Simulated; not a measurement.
# Pb4As2O6Cl4, PBE: a self-consistent calculation at fixed positions

Program: an electronic-structure code (development build), plane waves with its own PAW datasets. The cell is disordered. It was generated, and needn't be a real material.

## Input

Lengths are in Å, energies in eV and positions fractional. Keys for the starting density, mixing and convergence are left out.

```yaml
crystal:
  lattice:
    - [6.504691, 0.996203, 0.423388]
    - [-0.261711, 7.451963, -0.987373]
    - [-1.116845, 0.108384, 6.946159]
  atoms:
    - { symbol: Pb, position: [0.620335, 0.205667, 0.635167] }
    - { symbol: Pb, position: [0.051002, 0.949254, 0.796063] }
    - { symbol: Pb, position: [0.726829, 0.861925, 0.301951] }
    - { symbol: Pb, position: [0.820265, 0.586025, 0.642585] }
    - { symbol: As, position: [0.562272, 0.897376, 0.877158] }
    - { symbol: As, position: [0.188784, 0.33278, 0.793199] }
    - { symbol: O, position: [0.142028, 0.706059, 0.475667] }
    - { symbol: O, position: [0.176478, 0.364604, 0.185567] }
    - { symbol: O, position: [0.490515, 0.394112, 0.035769] }
    - { symbol: O, position: [0.241276, 0.084046, 0.510501] }
    - { symbol: O, position: [0.336465, 0.638129, 0.831683] }
    - { symbol: O, position: [0.089564, 0.705951, 0.111294] }
    - { symbol: Cl, position: [0.304829, 0.044025, 0.170422] }
    - { symbol: Cl, position: [0.838073, 0.48105, 0.052612] }
    - { symbol: Cl, position: [0.926921, 0.214496, 0.335821] }
    - { symbol: Cl, position: [0.449455, 0.522667, 0.36711] }
kpoints:
  mp_grid: { grid: [3, 3, 3], shift: [0.0, 0.5, 0.0] }
magnetization:
  spin_polarized: false
scf:
  occupations: { method: fermi_dirac }
  lower_state_search: "off"
hamiltonian:
  pseudopotentials: { kind: paw }
  xc: pbe
total_charge: 2
basis:
  ecutwfc: 420
```

## Result

- Free energy: -65047.5787 eV per cell, -4065.4737 eV per atom (its zero depends on the PAW datasets)
- Energy extrapolated to zero smearing: -65047.2966 eV per cell
- Valence electrons: 148
- k-points at the start of the run: 14
- Spin: not polarised

Electrons near each atom are the smooth valence density's integral over a sphere (radii in Å: Pb 1.40, As 1.40, O 0.95, Cl 1.28). The spheres may overlap, only waves up to 11 Å⁻¹ are summed, and the values aren't ionic charges.

| Atom | Electrons |
|---|---|
| Pb 1 | 11.75 |
| Pb 2 | 11.70 |
| Pb 3 | 11.69 |
| Pb 4 | 11.77 |
| As 5 | 13.46 |
| As 6 | 13.29 |
| O 7 | 5.18 |
| O 8 | 5.13 |
| O 9 | 5.15 |
| O 10 | 5.24 |
| O 11 | 5.18 |
| O 12 | 5.14 |
| Cl 13 | 5.93 |
| Cl 14 | 5.90 |
| Cl 15 | 5.98 |
| Cl 16 | 5.87 |

Long-wave Fourier components of the smooth valence density, as its integral over the cell times exp(-iG·r), in electrons:

| h k l | d, Å | Re | Im |
|---|---|---|---|
| 0 1 0 | 7.441 | 1.40 | 1.20 |
| 0 0 1 | 6.972 | 2.55 | 18.2 |
| 1 0 0 | 6.535 | 1.93 | -3.75 |
| 0 1 -1 | 5.362 | -5.07 | 1.93 |
| 1 1 0 | 5.168 | -17.2 | 5.67 |
| 1 0 -1 | 4.971 | -7.79 | -8.78 |
| 0 1 1 | 4.851 | 2.58 | 5.77 |
| 1 -1 0 | 4.688 | 7.00 | 1.16 |
| 1 0 1 | 4.588 | -1.45 | -11.0 |
| 1 1 -1 | 4.444 | -8.26 | -0.44 |
| 1 1 1 | 3.910 | -5.66 | -3.37 |
| 1 -1 1 | 3.900 | 4.97 | 7.40 |
| 1 -1 -1 | 3.880 | -3.98 | 12.9 |
| 0 2 0 | 3.720 | 1.75 | 12.7 |

This state isn't known to be the ground state.
